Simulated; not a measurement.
# SiSe4Na3, a composed functional: a self-consistent calculation at fixed positions

Program: an electronic-structure code (development build), plane waves with its own PAW datasets. The cell is disordered. It was generated, and needn't be a real material.

## Input

Lengths are in Å, energies in eV and positions fractional. Keys for the starting density, mixing and convergence are left out.

```yaml
crystal:
  lattice:
    - [6.021227, 0.359869, 0.598004]
    - [0.272983, 6.071473, -0.532163]
    - [0.509892, -0.706392, 5.865856]
  atoms:
    - { symbol: Si, position: [0.333713, 0.702705, 0.56233] }
    - { symbol: Se, position: [0.047972, 0.206321, 0.643072] }
    - { symbol: Se, position: [0.385378, 0.072105, 0.859981] }
    - { symbol: Se, position: [0.592383, 0.055771, 0.228918] }
    - { symbol: Se, position: [0.607731, 0.35628, 0.632785] }
    - { symbol: Na, position: [0.835411, 0.772867, 0.637591] }
    - { symbol: Na, position: [0.187572, 0.572864, 0.008028] }
    - { symbol: Na, position: [0.674105, 0.520173, 0.141513] }
kpoints:
  mp_grid: { grid: [3, 3, 3], shift: [0.0, 0.5, 0.5] }
magnetization:
  spin_polarized: false
scf:
  occupations: { method: gaussian, width: 0.0137 }
  lower_state_search: "off"
hamiltonian:
  pseudopotentials: { kind: paw }
  xc: { exchange: r2scan, correlation: pbesol }
total_charge: 2
basis:
  ecutwfc: 500
```

## Result

- Free energy: -27058.8694 eV per cell, -3382.3587 eV per atom (its zero depends on the PAW datasets)
- Energy extrapolated to zero smearing: -27058.8691 eV per cell
- Valence electrons: 93
- k-points at the start of the run: 14
- Spin: not polarised

Electrons near each atom are the smooth valence density's integral over a sphere (radii in Å: Si 1.40, Se 1.40, Na 1.40). The spheres may overlap, only waves up to 11 Å⁻¹ are summed, and the values aren't ionic charges.

| Atom | Electrons |
|---|---|
| Si 1 | 2.68 |
| Se 2 | 14.64 |
| Se 3 | 14.75 |
| Se 4 | 14.64 |
| Se 5 | 14.79 |
| Na 6 | 8.17 |
| Na 7 | 8.15 |
| Na 8 | 8.18 |

Long-wave Fourier components of the smooth valence density, as its integral over the cell times exp(-iG·r), in electrons:

| h k l | d, Å | Re | Im |
|---|---|---|---|
| 0 1 0 | 5.922 | 6.61 | -21.1 |
| 1 0 0 | 5.912 | -17.9 | 7.30 |
| 0 0 1 | 5.692 | -2.16 | 18.9 |
| 0 1 -1 | 4.652 | -11.1 | 7.54 |
| 1 0 1 | 4.584 | 1.92 | -2.06 |
| 1 1 0 | 4.499 | -8.69 | 1.46 |
| 1 -1 0 | 3.927 | -5.95 | -13.1 |
| 1 -1 1 | 3.762 | -5.10 | 11.7 |
| 1 0 -1 | 3.744 | -19.4 | -22.6 |
| 0 1 1 | 3.712 | 11.5 | 7.69 |
| 1 1 -1 | 3.558 | -22.6 | 4.16 |
| 1 1 1 | 3.501 | -0.34 | 6.06 |
| 0 2 0 | 2.961 | 6.53 | -15.9 |
| 2 0 0 | 2.956 | 4.74 | -19.3 |

This state isn't known to be the ground state.
